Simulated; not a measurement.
# C2N2PSH3, a composed functional: a self-consistent calculation at fixed positions

Program: an electronic-structure code (development build), plane waves with its own PAW datasets. The system is an isolated atom, molecule or cluster in a periodic box.

## Input

Lengths are in Å, energies in eV and positions fractional. Keys for the starting density, mixing and convergence are left out.

```yaml
crystal:
  lattice:
    - [13.348474, 0.0, 0.0]
    - [0.0, 12.845105, 0.0]
    - [0.0, 0.0, 13.281808]
  atoms:
    - { symbol: C, position: [0.531201122, 0.57733916, 0.453715462] }
    - { symbol: "N", position: [0.616116424, 0.599644819, 0.526662375] }
    - { symbol: P, position: [0.624880328, 0.523919047, 0.622997494] }
    - { symbol: S, position: [0.541091735, 0.389819697, 0.608334471] }
    - { symbol: C, position: [0.424690857, 0.458415986, 0.560081792] }
    - { symbol: "N", position: [0.456374189, 0.524822737, 0.46184842] }
    - { symbol: H, position: [0.54392038, 0.610180303, 0.377002506] }
    - { symbol: H, position: [0.39544812, 0.506236115, 0.599846097] }
    - { symbol: H, position: [0.375119672, 0.403891159, 0.529283797] }
kpoints:
  mp_grid: { grid: [1, 1, 1], shift: [0, 0, 0] }
magnetization:
  spin_polarized: false
scf:
  occupations: { method: gaussian, width: 0.0283 }
hamiltonian:
  pseudopotentials: { kind: paw }
  xc:
    exchange: pbe
    correlation: pbe
    exx: { coeff: 0.249, omega: 0.234 }
basis:
  ecutwfc: 420
```

## Result

- Free energy: -2972.4676 eV per cell, -330.2742 eV per atom (its zero depends on the PAW datasets)
- Valence electrons: 32
- k-points at the start of the run: 1
- Spin: not polarised

Electrons near each atom are the smooth valence density's integral over a sphere (radii in Å: C 1.06, N 1.02, P 1.39, S 1.32, H 0.66). The spheres may overlap, only waves up to 11 Å⁻¹ are summed, and the values aren't ionic charges.

| Atom | Electrons |
|---|---|
| C 1 | 4.95 |
| N 2 | 5.09 |
| P 3 | 5.28 |
| S 4 | 5.54 |
| C 5 | 4.53 |
| N 6 | 5.40 |
| H 7 | 0.85 |
| H 8 | 1.17 |
| H 9 | 0.93 |

Long-wave Fourier components of the smooth valence density, as the integral over the cell of the density times exp(-iG·r), in electrons:

| h k l | d, Å | Re | Im |
|---|---|---|---|
| 1 0 0 | 13.348 | -26.9 | 4.80 |
| 0 0 1 | 13.282 | -27.2 | 6.86 |
| 0 1 0 | 12.845 | -27.5 | 1.67 |
| 1 0 1 | 9.415 | 20.4 | -8.58 |
| 1 0 -1 | 9.415 | 25.5 | 1.60 |
| 1 1 0 | 9.256 | 20.5 | -4.54 |
| 1 -1 0 | 9.256 | 25.7 | -2.60 |
| 0 1 1 | 9.233 | 26.2 | -7.78 |
| 0 1 -1 | 9.233 | 20.6 | 3.63 |
| 1 1 1 | 7.594 | -17.9 | 7.85 |
| 1 1 -1 | 7.594 | -16.7 | -0.08 |
| 1 -1 1 | 7.594 | -17.3 | 5.36 |
| 1 -1 -1 | 7.594 | -27.2 | -3.28 |
| 2 0 0 | 6.674 | 15.1 | -5.84 |

This state isn't known to be the ground state.
